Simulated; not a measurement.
# Rh4Ce4Sn4, PBE: a self-consistent calculation at fixed positions

Program: an electronic-structure code (development build), plane waves with its own PAW datasets. The cell is a known structure type with other elements put in, at an estimated volume. It was generated, and needn't be a real material.

## Input

Lengths are in Å, energies in eV and positions fractional. Keys for the starting density, mixing and convergence are left out.

```yaml
crystal:
  lattice:
    - [7.836686, 0.0, 0.0]
    - [0.0, 4.712138, 0.0]
    - [0.0, 0.0, 7.511783]
  atoms:
    - { symbol: Rh, position: [0.63935, 0.25, 0.42977] }
    - { symbol: Rh, position: [0.86065, 0.75, 0.92977] }
    - { symbol: Rh, position: [0.13935, 0.25, 0.07023] }
    - { symbol: Rh, position: [0.36065, 0.75, 0.57023] }
    - { symbol: Ce, position: [0.98464, 0.25, 0.6748] }
    - { symbol: Ce, position: [0.51536, 0.75, 0.1748] }
    - { symbol: Ce, position: [0.48464, 0.25, 0.8252] }
    - { symbol: Ce, position: [0.01536, 0.75, 0.3252] }
    - { symbol: Sn, position: [0.30369, 0.25, 0.39051] }
    - { symbol: Sn, position: [0.19631, 0.75, 0.89051] }
    - { symbol: Sn, position: [0.80369, 0.25, 0.10949] }
    - { symbol: Sn, position: [0.69631, 0.75, 0.60949] }
kpoints:
  mp_grid: { grid: [3, 4, 3], shift: [0.5, 0.5, 0.5] }
magnetization:
  spin_polarized: false
scf:
  occupations: { method: fermi_dirac }
  lower_state_search: "off"
hamiltonian:
  pseudopotentials: { kind: paw }
  xc: pbe
basis:
  ecutwfc: 420
```

## Result

- Free energy: -76019.7710 eV per cell, -6334.9809 eV per atom (its zero depends on the PAW datasets)
- Energy extrapolated to zero smearing: -76019.2896 eV per cell
- Valence electrons: 172
- k-points at the start of the run: 8
- Spin: not polarised

Electrons near each atom are the smooth valence density's integral over a sphere (radii in Å: Rh 1.40, Ce 1.40, Sn 1.40). The spheres may overlap, only waves up to 11 Å⁻¹ are summed, and the values aren't ionic charges.

| Atom | Electrons |
|---|---|
| Rh 1 | 16.23 |
| Rh 2 | 16.23 |
| Rh 3 | 16.23 |
| Rh 4 | 16.23 |
| Ce 5 | 9.33 |
| Ce 6 | 9.33 |
| Ce 7 | 9.33 |
| Ce 8 | 9.33 |
| Sn 9 | 12.44 |
| Sn 10 | 12.44 |
| Sn 11 | 12.44 |
| Sn 12 | 12.44 |

Long-wave Fourier components of the smooth valence density, as its integral over the cell times exp(-iG·r), in electrons:

| h k l | d, Å | Re | Im |
|---|---|---|---|
| 1 0 1 | 5.423 | 30.2 | 0.00 |
| 1 0 -1 | 5.423 | 30.2 | 0.00 |
| 0 1 1 | 3.992 | -23.9 | 0.00 |
| 0 1 -1 | 3.992 | 23.9 | 0.00 |
| 2 0 0 | 3.918 | -14.6 | 0.00 |
| 0 0 2 | 3.756 | 24.6 | 0.00 |
| 1 1 1 | 3.557 | -7.70 | 0.00 |
| 1 1 -1 | 3.557 | -7.70 | 0.00 |
| 1 -1 1 | 3.557 | 7.70 | 0.00 |
| 1 -1 -1 | 3.557 | 7.70 | 0.00 |
| 2 0 1 | 3.474 | -9.54 | 0.00 |
| 2 0 -1 | 3.474 | 9.54 | 0.00 |
| 1 0 2 | 3.387 | 7.16 | 0.00 |
| 1 0 -2 | 3.387 | -7.16 | 0.00 |

This state isn't known to be the ground state.
